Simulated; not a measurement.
# O3Al2Rb2, PBE: a self-consistent calculation at fixed positions

Program: an electronic-structure code (development build), plane waves with its own PAW datasets. The cell is a crystal's, with a point defect. It was generated, and needn't be a real material.

## Input

Lengths are in Å, energies in eV and positions fractional. Keys for the starting density, mixing and convergence are left out.

```yaml
crystal:
  lattice:
    - [0.065046, 4.012754, 4.024527]
    - [4.072128, -0.004889, 4.094463]
    - [4.069239, 4.079802, -0.002001]
  atoms:
    - { symbol: O, position: [0.163286, 0.128253, 0.095212] }
    - { symbol: O, position: [0.158077, 0.131818, 0.600088] }
    - { symbol: O, position: [0.100291, 0.636385, 0.141955] }
    - { symbol: Al, position: [0.020342, 0.952533, 0.034811] }
    - { symbol: Al, position: [0.27453, 0.289678, 0.283364] }
    - { symbol: Rb, position: [0.521864, 0.5056, 0.492218] }
    - { symbol: Rb, position: [0.751597, 0.758189, 0.749945] }
kpoints:
  mp_grid: { grid: [4, 4, 4], shift: [0.5, 0.0, 0.0] }
magnetization:
  spin_polarized: false
scf:
  occupations: { method: cold, width: 0.0752 }
  lower_state_search: "off"
hamiltonian:
  pseudopotentials: { kind: paw }
  xc: pbe
basis:
  ecutwfc: 420
```

## Result

- Free energy: -9315.1948 eV per cell, -1330.7421 eV per atom (its zero depends on the PAW datasets)
- Energy extrapolated to zero smearing: -9315.1948 eV per cell
- Valence electrons: 42
- k-points at the start of the run: 32
- Spin: not polarised

Electrons near each atom are the smooth valence density's integral over a sphere (radii in Å: O 0.95, Al 1.40, Rb 1.40). The spheres may overlap, only waves up to 11 Å⁻¹ are summed, and the values aren't ionic charges.

| Atom | Electrons |
|---|---|
| O 1 | 5.64 |
| O 2 | 5.82 |
| O 3 | 5.98 |
| Al 4 | 4.23 |
| Al 5 | 4.41 |
| Rb 6 | 7.48 |
| Rb 7 | 7.47 |

Long-wave Fourier components of the smooth valence density, as its integral over the cell times exp(-iG·r), in electrons:

| h k l | d, Å | Re | Im |
|---|---|---|---|
| 0 1 0 | 4.705 | -0.77 | 1.33 |
| 0 0 1 | 4.700 | -1.46 | -0.08 |
| 1 1 1 | 4.698 | -0.19 | -0.65 |
| 1 0 0 | 4.598 | 5.25 | -6.93 |
| 1 1 0 | 4.060 | -3.12 | -4.91 |
| 1 0 1 | 4.048 | 0.27 | -5.52 |
| 0 1 1 | 4.037 | 1.27 | 5.91 |
| 0 1 -1 | 2.893 | 4.01 | -0.46 |
| 1 2 1 | 2.887 | 3.93 | -1.13 |
| 1 1 2 | 2.881 | 4.07 | -2.44 |
| 2 1 1 | 2.841 | 12.4 | -0.90 |
| 1 0 -1 | 2.839 | 12.3 | 0.27 |
| 1 -1 0 | 2.837 | 12.4 | -3.09 |
| 1 2 0 | 2.466 | -12.8 | -8.79 |

This state isn't known to be the ground state.
